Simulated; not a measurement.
# Cu4P4Na8, PBE: a self-consistent calculation at fixed positions

Program: an electronic-structure code (development build), plane waves with its own PAW datasets. The cell is a slab in vacuum. It was generated, and needn't be a real material.

## Input

Lengths are in Å, energies in eV and positions fractional. Keys for the starting density, mixing and convergence are left out.

```yaml
crystal:
  lattice:
    - [5.726134, 0.0, 0.0]
    - [1.180355, -5.584774, 0.0]
    - [0.0, 0.0, 26.44672436]
  atoms:
    - { symbol: Cu, position: [0.507394, 0.511639, 0.47439076], spin: 1.0 }
    - { symbol: Cu, position: [0.493547, 0.506452, 0.67859914], spin: 1.0 }
    - { symbol: Cu, position: [0.52406, 0.495616, 0.37269393], spin: 1.0 }
    - { symbol: Cu, position: [0.46348, 0.523301, 0.57245937], spin: 1.0 }
    - { symbol: P, position: [0.779764, 0.237577, 0.42521724], spin: 0.0 }
    - { symbol: P, position: [0.76748, 0.244654, 0.63123192], spin: 0.0 }
    - { symbol: P, position: [0.223794, 0.750925, 0.32140086], spin: 0.0 }
    - { symbol: P, position: [0.247863, 0.77846, 0.52116701], spin: 0.0 }
    - { symbol: Na, position: [0.965204, 0.69456, 0.4223121], spin: 0.0 }
    - { symbol: Na, position: [0.980611, 0.697996, 0.62775427], spin: 0.0 }
    - { symbol: Na, position: [0.040502, 0.317586, 0.32167717], spin: 0.0 }
    - { symbol: Na, position: [0.0379, 0.314651, 0.5285229], spin: 0.0 }
    - { symbol: Na, position: [0.68644, 0.980307, 0.32229016], spin: 0.0 }
    - { symbol: Na, position: [0.667218, 0.973022, 0.52525196], spin: 0.0 }
    - { symbol: Na, position: [0.30859, 0.030243, 0.42174599], spin: 0.0 }
    - { symbol: Na, position: [0.300035, 0.037126, 0.63386998], spin: 0.0 }
kpoints:
  mp_grid: { grid: [3, 3, 1], shift: [0.0, 0.0, 0.0] }
magnetization:
  spin_polarized: true
scf:
  occupations: { method: fermi_dirac }
hamiltonian:
  pseudopotentials: { kind: paw }
  xc: pbe
efield:
  axis: 3
  dipole_correction: true
  amplitude: -0.123
basis:
  ecutwfc: 420
```

## Result

- Free energy: -41416.6420 eV per cell, -2588.5401 eV per atom (its zero depends on the PAW datasets)
- Energy extrapolated to zero smearing: -41416.5486 eV per cell
- Valence electrons: 168
- k-points at the start of the run: 5
- Spin: collinear
- Total spin moment of the cell: about 0.0 μB

Electrons near each atom are the smooth valence density's integral over a sphere (radii in Å: Cu 1.40, P 1.39, Na 1.40). The spheres may overlap, only waves up to 11 Å⁻¹ are summed, and the values aren't ionic charges. The spin moments are the program's own, from other spheres that don't overlap.

| Atom | Electrons | Spin moment, μB |
|---|---|---|
| Cu 1 | 18.56 | 0.00 |
| Cu 2 | 18.21 | 0.01 |
| Cu 3 | 18.43 | 0.00 |
| Cu 4 | 18.50 | 0.00 |
| P 5 | 4.43 | 0.00 |
| P 6 | 4.29 | 0.01 |
| P 7 | 4.21 | -0.01 |
| P 8 | 4.58 | 0.00 |
| Na 9 | 8.26 | 0.00 |
| Na 10 | 8.22 | 0.00 |
| Na 11 | 8.21 | 0.00 |
| Na 12 | 8.23 | 0.00 |
| Na 13 | 8.19 | 0.00 |
| Na 14 | 8.25 | 0.00 |
| Na 15 | 8.25 | 0.00 |
| Na 16 | 8.21 | 0.00 |

Long-wave Fourier components of the smooth valence density, as its integral over the cell times exp(-iG·r), in electrons:

| h k l | d, Å | Re | Im |
|---|---|---|---|
| 0 0 1 | 26.447 | -125 | -2.02 |
| 0 0 2 | 13.223 | 35.3 | 1.92 |
| 0 0 3 | 8.816 | 27.8 | -0.45 |
| 0 0 4 | 6.612 | -28.3 | -0.44 |
| 1 0 0 | 5.602 | -48.5 | -3.33 |
| 0 1 0 | 5.585 | -48.8 | 3.56 |
| 1 0 1 | 5.481 | 43.1 | -7.55 |
| 1 0 -1 | 5.481 | 30.4 | 13.2 |
| 0 1 1 | 5.464 | 33.3 | -13.4 |
| 0 1 -1 | 5.464 | 40.0 | 6.20 |
| 0 0 5 | 5.289 | -5.58 | 0.83 |
| 1 0 2 | 5.159 | -20.2 | 4.18 |
| 1 0 -2 | 5.159 | -3.78 | -7.04 |
| 0 1 2 | 5.145 | -7.67 | 8.78 |

This state isn't known to be the ground state.
